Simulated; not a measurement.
# LiRhSe6, r2SCAN with spin-orbit coupling: a self-consistent calculation at fixed positions

Program: an electronic-structure code (development build), plane waves with its own PAW datasets. The cell is a known structure type with other elements put in, at an estimated volume. It was generated, and needn't be a real material.

## Input

Lengths are in Å, energies in eV and positions fractional. Keys for the starting density, mixing and convergence are left out.

```yaml
crystal:
  lattice:
    - [3.142339, 5.442686, 0.0]
    - [-3.142339, 5.442686, 0.0]
    - [0.0, -3.628457, 5.65801]
  atoms:
    - { symbol: Li, position: [0.5, 0.5, 0.5] }
    - { symbol: Rh, position: [0.0, 0.0, 0.0] }
    - { symbol: Se, position: [0.2352, 0.8902, 0.7615] }
    - { symbol: Se, position: [0.6361, 0.2352, 0.7615] }
    - { symbol: Se, position: [0.8902, 0.6361, 0.7615] }
    - { symbol: Se, position: [0.7648, 0.1098, 0.2385] }
    - { symbol: Se, position: [0.3639, 0.7648, 0.2385] }
    - { symbol: Se, position: [0.1098, 0.3639, 0.2385] }
kpoints:
  mp_grid: { grid: [4, 4, 3], shift: [0.5, 0.5, 0.5] }
magnetization:
  noncollinear: true
  spin_orbit: true
scf:
  occupations: { method: methfessel_paxton, width: 0.0187 }
hamiltonian:
  pseudopotentials: { kind: paw_fr }
  xc: r2scan
basis:
  ecutwfc: 500
```

## Result

- Free energy: -39460.1212 eV per cell, -4932.5152 eV per atom (its zero depends on the PAW datasets)
- Energy extrapolated to zero smearing: -39460.1211 eV per cell
- Valence electrons: 116
- k-points at the start of the run: 24
- Spin: spinor wavefunctions, with every site's spin moment under 0.01 μB

Electrons near each atom are the smooth valence density's integral over a sphere (radii in Å: Li 1.40, Rh 1.40, Se 1.40). The spheres may overlap, only waves up to 11 Å⁻¹ are summed, and the values aren't ionic charges.

| Atom | Electrons |
|---|---|
| Li 1 | 3.01 |
| Rh 2 | 16.98 |
| Se 3 | 14.85 |
| Se 4 | 14.85 |
| Se 5 | 14.85 |
| Se 6 | 14.85 |
| Se 7 | 14.85 |
| Se 8 | 14.85 |

Long-wave Fourier components of the smooth valence density, as its integral over the cell times exp(-iG·r), in electrons:

| h k l | d, Å | Re | Im |
|---|---|---|---|
| 0 0 1 | 5.658 | 18.3 | 0.00 |
| 0 1 0 | 5.183 | 17.6 | 0.00 |
| 1 0 0 | 5.183 | 17.6 | 0.00 |
| 1 1 -1 | 5.183 | 17.6 | 0.00 |
| 1 0 -1 | 4.582 | 26.7 | 0.00 |
| 0 1 -1 | 4.582 | 26.7 | 0.00 |
| 1 1 0 | 4.582 | 26.7 | 0.00 |
| 0 1 1 | 3.346 | 4.79 | 0.00 |
| 1 0 1 | 3.346 | 4.78 | 0.00 |
| 1 1 -2 | 3.346 | 4.78 | 0.00 |
| 1 -1 0 | 3.142 | -18.2 | 0.00 |
| 2 1 -1 | 3.142 | -18.2 | 0.00 |
| 1 2 -1 | 3.142 | -18.2 | 0.00 |
| 0 1 -2 | 2.880 | 5.38 | 0.00 |

This state isn't known to be the ground state.
